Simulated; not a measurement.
# Os8Gd4, a composed functional: a self-consistent calculation at fixed positions

Program: an electronic-structure code (development build), plane waves with its own PAW datasets. The cell is disordered. It was generated, and needn't be a real material.

## Input

Lengths are in Å, energies in eV and positions fractional. Keys for the starting density, mixing and convergence are left out.

```yaml
crystal:
  lattice:
    - [4.834761, 0.075355, -0.062621]
    - [-1.390349, 7.281835, -0.073145]
    - [0.137519, 0.337398, 6.361501]
  atoms:
    - { symbol: Os, position: [0.059941, 0.404233, 0.926839] }
    - { symbol: Os, position: [0.120831, 0.639125, 0.590655] }
    - { symbol: Os, position: [0.368222, 0.688058, 0.023047] }
    - { symbol: Os, position: [0.17424, 0.912897, 0.810512] }
    - { symbol: Os, position: [0.35062, 0.459477, 0.342583] }
    - { symbol: Os, position: [0.298524, 0.173432, 0.098511] }
    - { symbol: Os, position: [0.190869, 0.203179, 0.609633] }
    - { symbol: Os, position: [0.216534, 0.94182, 0.387562] }
    - { symbol: Gd, position: [0.857146, 0.665178, 0.212945] }
    - { symbol: Gd, position: [0.786663, 0.257223, 0.324401] }
    - { symbol: Gd, position: [0.695361, 0.883631, 0.580044] }
    - { symbol: Gd, position: [0.589076, 0.484459, 0.734999] }
kpoints:
  mp_grid: { grid: [4, 3, 3], shift: [0.0, 0.5, 0.0] }
magnetization:
  spin_polarized: false
scf:
  occupations: { method: fermi_dirac, width: 0.0263 }
  lower_state_search: "off"
hamiltonian:
  pseudopotentials: { kind: paw }
  xc:
    exchange: { pbe: { weight: 1.0, kappa: 0.979, mu: 0.2253 } }
    correlation: pbe
basis:
  ecutwfc: 420
```

## Result

- Free energy: -128520.0736 eV per cell, -10710.0061 eV per atom (its zero depends on the PAW datasets)
- Energy extrapolated to zero smearing: -128519.9592 eV per cell
- Valence electrons: 200
- k-points at the start of the run: 19
- Spin: not polarised

Electrons near each atom are the smooth valence density's integral over a sphere (radii in Å: Os 1.40, Gd 1.40). The spheres may overlap, only waves up to 11 Å⁻¹ are summed, and the values aren't ionic charges.

| Atom | Electrons |
|---|---|
| Os 1 | 15.15 |
| Os 2 | 15.28 |
| Os 3 | 15.18 |
| Os 4 | 15.19 |
| Os 5 | 15.24 |
| Os 6 | 14.99 |
| Os 7 | 15.17 |
| Os 8 | 15.26 |
| Gd 9 | 16.38 |
| Gd 10 | 16.22 |
| Gd 11 | 16.26 |
| Gd 12 | 16.40 |

Long-wave Fourier components of the smooth valence density, as its integral over the cell times exp(-iG·r), in electrons:

| h k l | d, Å | Re | Im |
|---|---|---|---|
| 0 1 0 | 7.297 | -17.0 | 5.68 |
| 0 0 1 | 6.367 | -16.6 | -1.35 |
| 0 1 1 | 4.896 | -22.0 | 0.82 |
| 1 0 0 | 4.763 | 9.42 | -34.4 |
| 0 1 -1 | 4.704 | -3.82 | -2.89 |
| 1 -1 0 | 4.347 | 10.7 | -10.4 |
| 1 0 1 | 3.844 | 6.09 | -10.3 |
| 1 0 -1 | 3.784 | -9.74 | -10.9 |
| 1 1 0 | 3.707 | 0.19 | -9.91 |
| 0 2 0 | 3.649 | -3.16 | 3.92 |
| 1 -1 -1 | 3.605 | 0.07 | -6.85 |
| 1 -1 1 | 3.575 | -10.4 | 5.80 |
| 1 1 1 | 3.250 | 1.67 | -10.1 |
| 0 2 1 | 3.222 | -24.4 | 8.85 |

This state isn't known to be the ground state.
